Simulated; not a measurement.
# DyRu2Si2, PBE: a self-consistent calculation at fixed positions

Program: an electronic-structure code (development build), plane waves with its own PAW datasets. The cell is strained, with displaced atoms. It was generated, and needn't be a real material.

## Input

Lengths are in Å, energies in eV and positions fractional. Keys for the starting density, mixing and convergence are left out.

```yaml
crystal:
  lattice:
    - [-0.009102, 4.173245, -0.025532]
    - [4.081263, -0.009102, -0.007673]
    - [2.04481, 2.11112, -4.677709]
  atoms:
    - { symbol: Dy, position: [0.982366, 0.014113, 0.990097] }
    - { symbol: Ru, position: [0.739752, 0.254805, 0.49854] }
    - { symbol: Ru, position: [0.241823, 0.73321, 0.496662] }
    - { symbol: Si, position: [0.358772, 0.359195, 0.280999] }
    - { symbol: Si, position: [0.647764, 0.631472, 0.72175] }
kpoints:
  mp_grid: { grid: [5, 5, 4], shift: [0.0, 0.0, 0.5] }
magnetization:
  spin_polarized: false
scf:
  occupations: { method: fermi_dirac }
  lower_state_search: "off"
hamiltonian:
  pseudopotentials: { kind: paw }
  xc: pbe
basis:
  ecutwfc: 420
```

## Result

- Free energy: -23634.4555 eV per cell, -4726.8911 eV per atom (its zero depends on the PAW datasets)
- Energy extrapolated to zero smearing: -23634.0431 eV per cell
- Valence electrons: 60
- k-points at the start of the run: 50
- Spin: not polarised

Electrons near each atom are the smooth valence density's integral over a sphere (radii in Å: Dy 1.40, Ru 1.40, Si 1.40). The spheres may overlap, only waves up to 11 Å⁻¹ are summed, and the values aren't ionic charges.

| Atom | Electrons |
|---|---|
| Dy 1 | 17.92 |
| Ru 2 | 15.69 |
| Ru 3 | 15.71 |
| Si 4 | 4.27 |
| Si 5 | 4.22 |

Long-wave Fourier components of the smooth valence density, as its integral over the cell times exp(-iG·r), in electrons:

| h k l | d, Å | Re | Im |
|---|---|---|---|
| 0 0 1 | 4.661 | -10.6 | 0.62 |
| 1 0 1 | 3.826 | 12.0 | 2.62 |
| 1 0 0 | 3.791 | 12.1 | 1.67 |
| 0 1 1 | 3.744 | 14.0 | -0.35 |
| 0 1 0 | 3.733 | 10.5 | -1.42 |
| 1 -1 0 | 2.924 | -4.69 | 1.97 |
| 1 1 1 | 2.911 | -4.36 | -1.07 |
| 1 0 2 | 2.507 | 11.8 | 2.52 |
| 1 -1 1 | 2.484 | 26.1 | 3.38 |
| 1 1 2 | 2.482 | 26.1 | 3.57 |
| 1 0 -1 | 2.478 | 12.0 | 0.52 |
| 0 1 2 | 2.477 | 10.6 | 0.32 |
| 1 -1 -1 | 2.470 | 26.0 | 1.59 |
| 0 1 -1 | 2.468 | 12.6 | -1.57 |

This state isn't known to be the ground state.
